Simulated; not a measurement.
# S8Sn4Ba4, a composed functional: a self-consistent calculation at fixed positions

Program: an electronic-structure code (development build), plane waves with its own PAW datasets. The cell matches entry 2106986 of the Crystallography Open Database, at 1.000 times its volume per atom.

## Input

Lengths are in Å, energies in eV and positions fractional. Keys for the starting density, mixing and convergence are left out.

```yaml
crystal:
  lattice:
    - [6.08527836, 0.0, 0.0]
    - [0.0, 12.14055436, 0.0]
    - [-0.76625023, 0.0, 6.1888365]
  atoms:
    - { symbol: S, position: [0.1249, 0.1239, 0.2668] }
    - { symbol: S, position: [0.8751, 0.6239, 0.2332] }
    - { symbol: S, position: [0.8751, 0.8761, 0.7332] }
    - { symbol: S, position: [0.1249, 0.3761, 0.7668] }
    - { symbol: S, position: [0.5699, 0.3381, 0.3916] }
    - { symbol: S, position: [0.4301, 0.8381, 0.1084] }
    - { symbol: S, position: [0.4301, 0.6619, 0.6084] }
    - { symbol: S, position: [0.5699, 0.1619, 0.8916] }
    - { symbol: Sn, position: [0.5412, 0.1307, 0.3018] }
    - { symbol: Sn, position: [0.4588, 0.6307, 0.1982] }
    - { symbol: Sn, position: [0.4588, 0.8693, 0.6982] }
    - { symbol: Sn, position: [0.5412, 0.3693, 0.8018] }
    - { symbol: Ba, position: [0.0567, 0.3796, 0.2589] }
    - { symbol: Ba, position: [0.9433, 0.8796, 0.2411] }
    - { symbol: Ba, position: [0.9433, 0.6204, 0.7411] }
    - { symbol: Ba, position: [0.0567, 0.1204, 0.7589] }
kpoints:
  mp_grid: { grid: [3, 2, 3], shift: [0.5, 0.5, 0.5] }
magnetization:
  spin_polarized: false
scf:
  occupations: { method: fermi_dirac }
  lower_state_search: "off"
hamiltonian:
  pseudopotentials: { kind: paw }
  xc:
    exchange: { pbe: { weight: 1.0, kappa: 0.546, mu: 0.2689 } }
    correlation: pbe
basis:
  ecutwfc: 420
```

## Result

- Free energy: -55438.9402 eV per cell, -3464.9338 eV per atom (its zero depends on the PAW datasets)
- Energy extrapolated to zero smearing: -55438.9402 eV per cell
- Valence electrons: 144
- k-points at the start of the run: 5
- Spin: not polarised

Electrons near each atom are the smooth valence density's integral over a sphere (radii in Å: S 1.32, Sn 1.40, Ba 1.40). The spheres may overlap, only waves up to 11 Å⁻¹ are summed, and the values aren't ionic charges.

| Atom | Electrons |
|---|---|
| S 1 | 5.37 |
| S 2 | 5.37 |
| S 3 | 5.37 |
| S 4 | 5.37 |
| S 5 | 5.32 |
| S 6 | 5.32 |
| S 7 | 5.32 |
| S 8 | 5.32 |
| Sn 9 | 12.18 |
| Sn 10 | 12.18 |
| Sn 11 | 12.18 |
| Sn 12 | 12.18 |
| Ba 13 | 7.36 |
| Ba 14 | 7.36 |
| Ba 15 | 7.36 |
| Ba 16 | 7.36 |

Long-wave Fourier components of the smooth valence density, as its integral over the cell times exp(-iG·r), in electrons:

| h k l | d, Å | Re | Im |
|---|---|---|---|
| 0 2 0 | 6.070 | -10.3 | 0.00 |
| 1 0 0 | 6.039 | -22.4 | 0.00 |
| 0 1 1 | 5.514 | -2.64 | 0.00 |
| 0 1 -1 | 5.514 | -2.64 | 0.00 |
| 1 1 0 | 5.407 | -0.57 | 0.00 |
| 1 -1 0 | 5.407 | 0.57 | 0.00 |
| 0 2 1 | 4.334 | -24.0 | 0.00 |
| 0 2 -1 | 4.334 | 24.0 | 0.00 |
| 1 1 -1 | 4.314 | 0.80 | 0.00 |
| 1 -1 -1 | 4.314 | 0.80 | 0.00 |
| 1 2 0 | 4.281 | 10.7 | 0.00 |
| 1 -2 0 | 4.281 | 10.7 | 0.00 |
| 1 1 1 | 3.867 | 4.63 | 0.00 |
| 1 -1 1 | 3.867 | 4.63 | 0.00 |

This state isn't known to be the ground state.
